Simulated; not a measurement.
# B4COCl6, a composed functional: a self-consistent calculation at fixed positions

Program: an electronic-structure code (development build), plane waves with its own PAW datasets. The cell is disordered. It was generated, and needn't be a real material.

## Input

Lengths are in Å, energies in eV and positions fractional. Keys for the starting density, mixing and convergence are left out.

```yaml
crystal:
  lattice:
    - [6.549452, 0.104886, -0.218002]
    - [0.390017, 6.130775, 0.0393]
    - [-0.880441, -0.379565, 6.9288]
  atoms:
    - { symbol: B, position: [0.475137, 0.831138, 0.730878] }
    - { symbol: B, position: [0.623062, 0.454401, 0.017181] }
    - { symbol: B, position: [0.776243, 0.153758, 0.759096] }
    - { symbol: B, position: [0.807603, 0.846091, 0.043186] }
    - { symbol: C, position: [0.712781, 0.013397, 0.384348] }
    - { symbol: O, position: [0.011277, 0.432948, 0.967379] }
    - { symbol: Cl, position: [0.52966, 0.490241, 0.408521] }
    - { symbol: Cl, position: [0.165512, 0.834428, 0.3833] }
    - { symbol: Cl, position: [0.970972, 0.353302, 0.341394] }
    - { symbol: Cl, position: [0.240418, 0.03751, 0.018826] }
    - { symbol: Cl, position: [0.892685, 0.699084, 0.660255] }
    - { symbol: Cl, position: [0.287961, 0.349385, 0.709947] }
kpoints:
  mp_grid: { grid: [3, 3, 3], shift: [0.0, 0.0, 0.5] }
magnetization:
  spin_polarized: false
scf:
  occupations: { method: fermi_dirac }
  lower_state_search: "off"
hamiltonian:
  pseudopotentials: { kind: paw }
  xc: { exchange: { rpw86: 0.29, b88: 0.71 }, correlation: lyp }
total_charge: -1
basis:
  ecutwfc: 420
```

## Result

- Free energy: -7950.8998 eV per cell, -662.5750 eV per atom (its zero depends on the PAW datasets)
- Energy extrapolated to zero smearing: -7950.7107 eV per cell
- Valence electrons: 65
- k-points at the start of the run: 14
- Spin: not polarised

Electrons near each atom are the smooth valence density's integral over a sphere (radii in Å: B 1.15, C 1.06, O 0.95, Cl 1.28). The spheres may overlap, only waves up to 11 Å⁻¹ are summed, and the values aren't ionic charges.

| Atom | Electrons |
|---|---|
| B 1 | 1.83 |
| B 2 | 1.84 |
| B 3 | 1.85 |
| B 4 | 1.85 |
| C 5 | 2.86 |
| O 6 | 5.19 |
| Cl 7 | 6.02 |
| Cl 8 | 6.00 |
| Cl 9 | 5.97 |
| Cl 10 | 6.01 |
| Cl 11 | 6.01 |
| Cl 12 | 5.99 |

Long-wave Fourier components of the smooth valence density, as its integral over the cell times exp(-iG·r), in electrons:

| h k l | d, Å | Re | Im |
|---|---|---|---|
| 0 0 1 | 6.899 | -4.22 | 0.48 |
| 1 0 0 | 6.453 | 8.80 | -2.53 |
| 0 1 0 | 6.118 | -6.33 | -1.80 |
| 1 0 -1 | 5.128 | 2.40 | -1.87 |
| 0 1 -1 | 4.680 | 3.44 | -2.62 |
| 1 1 0 | 4.607 | -4.39 | -2.75 |
| 0 1 1 | 4.481 | 2.62 | -6.99 |
| 1 0 1 | 4.384 | 4.03 | -4.02 |
| 1 -1 0 | 4.290 | 1.34 | -3.17 |
| 1 1 -1 | 4.115 | -1.01 | 2.85 |
| 1 -1 -1 | 3.768 | -1.91 | -4.99 |
| 1 1 1 | 3.599 | -13.8 | -15.5 |
| 1 -1 1 | 3.529 | -2.61 | 3.31 |
| 0 0 2 | 3.449 | 3.51 | 8.12 |

This state isn't known to be the ground state.
